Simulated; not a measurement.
# N2SiF6, r2SCAN: a self-consistent calculation at fixed positions

Program: an electronic-structure code (development build), plane waves with its own PAW datasets. The cell is strained, with displaced atoms. It was generated, and needn't be a real material.

## Input

Lengths are in Å, energies in eV and positions fractional. Keys for the starting density, mixing and convergence are left out.

```yaml
crystal:
  lattice:
    - [2.831737, 4.906872, 0.018077]
    - [-2.896543, 4.944288, -0.015316]
    - [0.027689, 0.001322, 4.735643]
  atoms:
    - { symbol: "N", position: [0.339231, 0.322913, 0.329962] }
    - { symbol: "N", position: [0.660192, 0.673165, 0.670875] }
    - { symbol: Si, position: [0.010599, 0.992958, 0.994841] }
    - { symbol: F, position: [0.13408, 0.717995, 0.799765] }
    - { symbol: F, position: [0.141683, 0.15116, 0.798921] }
    - { symbol: F, position: [0.708285, 0.151109, 0.786806] }
    - { symbol: F, position: [0.855637, 0.282784, 0.206996] }
    - { symbol: F, position: [0.268647, 0.86367, 0.1986] }
    - { symbol: F, position: [0.868026, 0.855754, 0.186327] }
kpoints:
  mp_grid: { grid: [4, 4, 4], shift: [0.0, 0.0, 0.5] }
magnetization:
  spin_polarized: false
scf:
  occupations: { method: fermi_dirac, width: 0.0226 }
  lower_state_search: "off"
hamiltonian:
  pseudopotentials: { kind: paw }
  xc: r2scan
basis:
  ecutwfc: 500
```

## Result

- Free energy: -6249.8927 eV per cell, -694.4325 eV per atom (its zero depends on the PAW datasets)
- Energy extrapolated to zero smearing: -6249.8670 eV per cell
- Valence electrons: 56
- k-points at the start of the run: 32
- Spin: not polarised

Electrons near each atom are the smooth valence density's integral over a sphere (radii in Å: N 1.02, Si 1.40, F 0.96). The spheres may overlap, only waves up to 11 Å⁻¹ are summed, and the values aren't ionic charges.

| Atom | Electrons |
|---|---|
| N 1 | 3.77 |
| N 2 | 3.78 |
| Si 3 | 8.15 |
| F 4 | 6.76 |
| F 5 | 6.72 |
| F 6 | 6.66 |
| F 7 | 6.68 |
| F 8 | 6.80 |
| F 9 | 6.75 |

Long-wave Fourier components of the smooth valence density, as its integral over the cell times exp(-iG·r), in electrons:

| h k l | d, Å | Re | Im |
|---|---|---|---|
| 0 1 0 | 4.980 | 11.6 | -0.45 |
| 1 1 0 | 4.925 | 11.7 | 0.49 |
| 1 0 0 | 4.923 | 12.1 | -0.33 |
| 0 0 1 | 4.735 | 9.86 | 0.34 |
| 0 1 -1 | 3.449 | 4.76 | 1.42 |
| 1 0 1 | 3.431 | 8.03 | -1.12 |
| 0 1 1 | 3.415 | 7.76 | 0.57 |
| 1 1 1 | 3.415 | 4.37 | -0.50 |
| 1 1 -1 | 3.412 | 7.65 | 1.36 |
| 1 0 -1 | 3.395 | 5.87 | 0.26 |
| 1 2 0 | 2.865 | -2.14 | 0.43 |
| 1 -1 0 | 2.864 | -1.76 | -1.74 |
| 2 1 0 | 2.833 | -1.50 | 0.52 |
| 0 2 0 | 2.490 | -16.3 | 0.36 |

This state isn't known to be the ground state.
